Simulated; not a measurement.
# Sb2Te2S, r2SCAN: a self-consistent calculation at fixed positions

Program: an electronic-structure code (development build), plane waves with its own PAW datasets. The cell is a crystal's, with a point defect. It was generated, and needn't be a real material.

## Input

Lengths are in Å, energies in eV and positions fractional. Keys for the starting density, mixing and convergence are left out.

```yaml
crystal:
  lattice:
    - [2.164523, 3.62938, 0.006912]
    - [-2.182183, 3.639576, -0.058077]
    - [0.16074, -2.493371, 10.231288]
  atoms:
    - { symbol: Sb, position: [0.40271, 0.394045, 0.195131] }
    - { symbol: Sb, position: [0.659772, 0.498146, 0.819825] }
    - { symbol: Te, position: [0.793044, 0.696389, 0.357517] }
    - { symbol: Te, position: [0.305528, 0.058123, 0.674948] }
    - { symbol: S, position: [0.938523, 0.968213, 0.009348] }
kpoints:
  mp_grid: { grid: [5, 5, 2], shift: [0.0, 0.0, 0.0] }
magnetization:
  spin_polarized: false
scf:
  occupations: { method: fermi_dirac, width: 0.0315 }
  lower_state_search: "off"
hamiltonian:
  pseudopotentials: { kind: paw }
  xc: r2scan
basis:
  ecutwfc: 500
```

## Result

- Free energy: -27893.7396 eV per cell, -5578.7479 eV per atom (its zero depends on the PAW datasets)
- Energy extrapolated to zero smearing: -27893.7392 eV per cell
- Valence electrons: 68
- k-points at the start of the run: 26
- Spin: not polarised

Electrons near each atom are the smooth valence density's integral over a sphere (radii in Å: Sb 1.40, Te 1.40, S 1.32). The spheres may overlap, only waves up to 11 Å⁻¹ are summed, and the values aren't ionic charges.

| Atom | Electrons |
|---|---|
| Sb 1 | 12.87 |
| Sb 2 | 12.90 |
| Te 3 | 14.11 |
| Te 4 | 14.12 |
| S 5 | 5.12 |

Long-wave Fourier components of the smooth valence density, as its integral over the cell times exp(-iG·r), in electrons:

| h k l | d, Å | Re | Im |
|---|---|---|---|
| 0 0 1 | 10.210 | 0.06 | 0.81 |
| 0 0 2 | 5.105 | -22.7 | 3.25 |
| 1 0 0 | 3.703 | -11.4 | 4.33 |
| 0 1 0 | 3.695 | -8.10 | 0.68 |
| 0 1 -1 | 3.658 | -11.7 | -16.2 |
| 1 1 -1 | 3.615 | -7.40 | 1.47 |
| 1 0 -1 | 3.602 | -6.22 | 3.92 |
| 1 1 0 | 3.525 | -6.64 | -5.76 |
| 0 0 3 | 3.403 | 5.05 | -4.23 |
| 1 0 1 | 3.373 | 1.88 | -1.80 |
| 0 1 1 | 3.316 | -0.40 | 3.60 |
| 1 1 -2 | 3.301 | -3.30 | 6.95 |
| 0 1 -2 | 3.238 | 25.3 | 18.8 |
| 1 0 -2 | 3.155 | 38.8 | -2.38 |

This state isn't known to be the ground state.
